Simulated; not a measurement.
# Sb4Nd3Pt7, PBEsol: a self-consistent calculation at fixed positions

Program: an electronic-structure code (development build), plane waves with its own PAW datasets. The cell is strained, with displaced atoms. It was generated, and needn't be a real material.

## Input

Lengths are in Å, energies in eV and positions fractional. Keys for the starting density, mixing and convergence are left out.

```yaml
crystal:
  lattice:
    - [-0.068915, 4.245308, -0.008506]
    - [8.337967, -2.25461, 0.049369]
    - [-1.890004, 2.167401, -8.155547]
  atoms:
    - { symbol: Sb, position: [0.356222, 0.145917, 0.429617] }
    - { symbol: Sb, position: [0.663754, 0.881715, 0.579887] }
    - { symbol: Nd, position: [0.172976, 0.643968, 0.306616] }
    - { symbol: Nd, position: [0.782646, 0.335523, 0.715759] }
    - { symbol: Nd, position: [0.507589, 0.012183, 0.997607] }
    - { symbol: Pt, position: [0.145727, 0.085403, 0.749438] }
    - { symbol: Pt, position: [0.863149, 0.942212, 0.273603] }
    - { symbol: Pt, position: [0.340732, 0.589399, 0.829614] }
    - { symbol: Pt, position: [0.64343, 0.403248, 0.136529] }
    - { symbol: Pt, position: [0.05731, 0.719051, 0.694047] }
    - { symbol: Pt, position: [0.022465, 0.301677, 0.307682] }
    - { symbol: Pt, position: [0.471334, 0.515266, 0.489515] }
    - { symbol: Sb, position: [0.176491, 0.336164, 0.97713] }
    - { symbol: Sb, position: [0.826403, 0.681056, 0.022395] }
kpoints:
  mp_grid: { grid: [5, 3, 3], shift: [0.0, 0.5, 0.5] }
magnetization:
  spin_polarized: false
scf:
  occupations: { method: fermi_dirac }
  lower_state_search: "off"
hamiltonian:
  pseudopotentials: { kind: paw }
  xc: pbesol
basis:
  ecutwfc: 420
```

## Result

- Free energy: -134032.3344 eV per cell, -9573.7382 eV per atom (its zero depends on the PAW datasets)
- Energy extrapolated to zero smearing: -134031.3919 eV per cell
- Valence electrons: 228
- k-points at the start of the run: 23
- Spin: not polarised

Electrons near each atom are the smooth valence density's integral over a sphere (radii in Å: Sb 1.40, Nd 1.40, Pt 1.40). The spheres may overlap, only waves up to 11 Å⁻¹ are summed, and the values aren't ionic charges.

| Atom | Electrons |
|---|---|
| Sb 1 | 13.16 |
| Sb 2 | 13.19 |
| Nd 3 | 11.63 |
| Nd 4 | 11.63 |
| Nd 5 | 11.46 |
| Pt 6 | 17.15 |
| Pt 7 | 17.02 |
| Pt 8 | 17.24 |
| Pt 9 | 17.31 |
| Pt 10 | 17.05 |
| Pt 11 | 17.03 |
| Pt 12 | 16.95 |
| Sb 13 | 13.62 |
| Sb 14 | 13.34 |

Long-wave Fourier components of the smooth valence density, as its integral over the cell times exp(-iG·r), in electrons:

| h k l | d, Å | Re | Im |
|---|---|---|---|
| 0 0 1 | 8.141 | -3.82 | 2.60 |
| 0 1 0 | 8.084 | -19.1 | -3.85 |
| 0 1 -1 | 6.525 | 5.61 | -5.98 |
| 0 1 1 | 5.178 | -26.8 | -1.79 |
| 0 0 2 | 4.071 | -15.2 | 5.63 |
| 1 -1 1 | 4.069 | -1.83 | -12.5 |
| 0 2 0 | 4.042 | 5.53 | -2.44 |
| 0 1 -2 | 4.021 | -20.6 | 1.69 |
| 1 0 0 | 4.003 | 8.74 | -8.34 |
| 0 2 -1 | 4.000 | -25.9 | 8.51 |
| 1 -1 0 | 3.951 | 20.1 | 5.99 |
| 1 0 1 | 3.903 | 23.9 | 3.06 |
| 1 -2 1 | 3.414 | -13.9 | 3.59 |
| 1 -1 2 | 3.392 | -15.5 | 1.47 |

This state isn't known to be the ground state.
